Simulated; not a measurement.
# Si2Tb, PBEsol: a self-consistent calculation at fixed positions

Program: an electronic-structure code (development build), plane waves with its own PAW datasets. The cell matches entry 1529988 of the Crystallography Open Database, at 0.982 times its volume per atom.

## Input

Lengths are in Å, energies in eV and positions fractional. Keys for the starting density, mixing and convergence are left out.

```yaml
crystal:
  lattice:
    - [3.82366524, 0.0, 0.0]
    - [-1.91183262, 3.3113915, 0.0]
    - [0.0, 0.0, 4.1208516]
  atoms:
    - { symbol: Si, position: [0.3333, 0.6667, 0.5] }
    - { symbol: Si, position: [0.6666, 0.3333, 0.5] }
    - { symbol: Tb, position: [0.0, 0.0, 0.0] }
kpoints:
  mp_grid: { grid: [5, 5, 5], shift: [0.0, 0.0, 0.5] }
magnetization:
  spin_polarized: false
scf:
  occupations: { method: methfessel_paxton, width: 0.0109 }
  lower_state_search: "off"
hamiltonian:
  pseudopotentials: { kind: paw }
  xc: pbesol
basis:
  ecutwfc: 420
```

## Result

- Free energy: -11076.7499 eV per cell, -3692.2500 eV per atom (its zero depends on the PAW datasets)
- Energy extrapolated to zero smearing: -11076.7497 eV per cell
- Valence electrons: 27
- k-points at the start of the run: 27
- Spin: not polarised

Electrons near each atom are the smooth valence density's integral over a sphere (radii in Å: Si 1.40, Tb 1.40). The spheres may overlap, only waves up to 11 Å⁻¹ are summed, and the values aren't ionic charges.

| Atom | Electrons |
|---|---|
| Si 1 | 3.94 |
| Si 2 | 3.94 |
| Tb 3 | 17.03 |

Long-wave Fourier components of the smooth valence density, as its integral over the cell times exp(-iG·r), in electrons:

| h k l | d, Å | Re | Im |
|---|---|---|---|
| 0 0 1 | 4.121 | 10.2 | 0.00 |
| 0 1 0 | 3.311 | 11.1 | 0.00 |
| 1 0 0 | 3.311 | 11.1 | 0.00 |
| 1 -1 0 | 3.311 | 11.1 | 0.00 |
| 0 1 1 | 2.581 | 10.9 | 0.00 |
| 0 1 -1 | 2.581 | 10.9 | 0.00 |
| 1 0 1 | 2.581 | 10.9 | 0.00 |
| 1 0 -1 | 2.581 | 10.9 | 0.00 |
| 1 -1 1 | 2.581 | 10.9 | 0.00 |
| 1 -1 -1 | 2.581 | 10.9 | 0.00 |
| 0 0 2 | 2.060 | 8.16 | 0.00 |
| 1 1 0 | 1.912 | 7.10 | 0.00 |
| 1 -2 0 | 1.912 | 7.10 | 0.00 |
| 2 -1 0 | 1.912 | 7.10 | 0.00 |

This state isn't known to be the ground state.
